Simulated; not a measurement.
# S4SnCdCu2, r2SCAN: a self-consistent calculation at fixed positions

Program: an electronic-structure code (development build), plane waves with its own PAW datasets. The cell is a known structure type with other elements put in, at an estimated volume. It was generated, and needn't be a real material.

## Input

Lengths are in Å, energies in eV and positions fractional. Keys for the starting density, mixing and convergence are left out.

```yaml
crystal:
  lattice:
    - [0.0, 5.669396, 0.0]
    - [5.669396, 0.0, 0.0]
    - [2.834698, 2.834698, -5.541357]
  atoms:
    - { symbol: S, position: [0.39975, 0.39975, 0.7247] }
    - { symbol: S, position: [0.60025, 0.12445, 0.2753] }
    - { symbol: S, position: [0.87555, 0.87555, 0.7247] }
    - { symbol: S, position: [0.12445, 0.60025, 0.2753] }
    - { symbol: Sn, position: [0.5, 0.5, 0.0] }
    - { symbol: Cd, position: [0.0, 0.0, 0.0] }
    - { symbol: Cu, position: [0.75, 0.25, 0.5] }
    - { symbol: Cu, position: [0.25, 0.75, 0.5] }
kpoints:
  mp_grid: { grid: [4, 4, 3], shift: [0.5, 0.5, 0.5] }
magnetization:
  spin_polarized: false
scf:
  occupations: { method: fermi_dirac }
  lower_state_search: "off"
hamiltonian:
  pseudopotentials: { kind: paw }
  xc: r2scan
basis:
  ecutwfc: 500
```

## Result

- Free energy: -31196.6842 eV per cell, -3899.5855 eV per atom (its zero depends on the PAW datasets)
- Energy extrapolated to zero smearing: -31196.6829 eV per cell
- Valence electrons: 96
- k-points at the start of the run: 16
- Spin: not polarised

Electrons near each atom are the smooth valence density's integral over a sphere (radii in Å: S 1.32, Sn 1.40, Cd 1.40, Cu 1.40). The spheres may overlap, only waves up to 11 Å⁻¹ are summed, and the values aren't ionic charges.

| Atom | Electrons |
|---|---|
| S 1 | 5.40 |
| S 2 | 5.40 |
| S 3 | 5.40 |
| S 4 | 5.40 |
| Sn 5 | 12.26 |
| Cd 6 | 18.62 |
| Cu 7 | 18.53 |
| Cu 8 | 18.53 |

Long-wave Fourier components of the smooth valence density, as its integral over the cell times exp(-iG·r), in electrons:

| h k l | d, Å | Re | Im |
|---|---|---|---|
| 0 0 1 | 5.541 | -8.90 | 0.00 |
| 0 1 0 | 5.047 | 5.07 | 0.00 |
| 0 1 1 | 5.047 | 5.07 | 0.00 |
| 1 0 0 | 5.047 | 5.07 | 0.00 |
| 1 0 1 | 5.047 | 5.07 | 0.00 |
| 1 1 1 | 4.009 | -6.84 | 0.00 |
| 1 -1 0 | 4.009 | -6.84 | 0.00 |
| 1 1 0 | 3.248 | 52.8 | 11.8 |
| 1 1 2 | 3.248 | 52.8 | -11.8 |
| 1 -1 1 | 3.248 | 52.8 | 11.8 |
| 1 -1 -1 | 3.248 | 52.8 | -11.8 |
| 0 1 2 | 3.095 | 6.22 | 0.00 |
| 0 1 -1 | 3.095 | 6.22 | 0.00 |
| 1 0 2 | 3.095 | 6.22 | 0.00 |

This state isn't known to be the ground state.
